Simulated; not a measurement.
# Fe3Se4, PBE: a self-consistent calculation at fixed positions

Program: an electronic-structure code (development build), plane waves with its own PAW datasets. The cell is a known structure type with other elements put in, at an estimated volume. It was generated, and needn't be a real material.

## Input

Lengths are in Å, energies in eV and positions fractional. Keys for the starting density, mixing and convergence are left out.

```yaml
crystal:
  lattice:
    - [0.0, 3.5948, 0.0]
    - [2.91061, -1.7974, 5.351731]
    - [3.181418, 0.0, -5.351731]
  atoms:
    - { symbol: Fe, position: [0.5, 0.0, 0.5] }
    - { symbol: Fe, position: [0.76065, 0.5213, 0.7406] }
    - { symbol: Fe, position: [0.23935, 0.4787, 0.2594] }
    - { symbol: Se, position: [0.62013, 0.24026, 0.28476] }
    - { symbol: Se, position: [0.37987, 0.75974, 0.71524] }
    - { symbol: Se, position: [0.13384, 0.26768, 0.79368] }
    - { symbol: Se, position: [0.86616, 0.73232, 0.20632] }
kpoints:
  mp_grid: { grid: [5, 4, 4], shift: [0.0, 0.5, 0.0] }
magnetization:
  spin_polarized: false
scf:
  occupations: { method: cold, width: 0.0146 }
  lower_state_search: "off"
hamiltonian:
  pseudopotentials: { kind: paw }
  xc: pbe
basis:
  ecutwfc: 420
```

## Result

- Free energy: -35318.9703 eV per cell, -5045.5672 eV per atom (its zero depends on the PAW datasets)
- Energy extrapolated to zero smearing: -35318.9702 eV per cell
- Valence electrons: 112
- k-points at the start of the run: 40
- Spin: not polarised

Electrons near each atom are the smooth valence density's integral over a sphere (radii in Å: Fe 1.40, Se 1.40). The spheres may overlap, only waves up to 11 Å⁻¹ are summed, and the values aren't ionic charges.

| Atom | Electrons |
|---|---|
| Fe 1 | 15.90 |
| Fe 2 | 15.95 |
| Fe 3 | 15.95 |
| Se 4 | 15.17 |
| Se 5 | 15.17 |
| Se 6 | 15.13 |
| Se 7 | 15.13 |

Long-wave Fourier components of the smooth valence density, as its integral over the cell times exp(-iG·r), in electrons:

| h k l | d, Å | Re | Im |
|---|---|---|---|
| 0 0 1 | 5.352 | -14.4 | 0.00 |
| 0 1 -1 | 5.352 | -9.42 | 0.00 |
| 0 1 0 | 5.237 | -15.3 | 0.00 |
| 1 0 0 | 3.400 | -12.0 | 0.00 |
| 1 -1 0 | 3.400 | -12.0 | 0.00 |
| 1 0 -1 | 3.113 | 11.6 | 0.00 |
| 1 -1 1 | 3.113 | 11.6 | 0.00 |
| 0 1 -2 | 3.113 | 14.3 | 0.00 |
| 0 1 1 | 3.045 | -14.6 | 0.00 |
| 0 2 -1 | 3.045 | -12.8 | 0.00 |
| 1 0 1 | 2.676 | 23.9 | 0.00 |
| 1 -1 -1 | 2.676 | 23.9 | 0.00 |
| 1 1 -1 | 2.676 | -43.3 | 0.00 |
| 1 -2 1 | 2.676 | -43.3 | 0.00 |

This state isn't known to be the ground state.
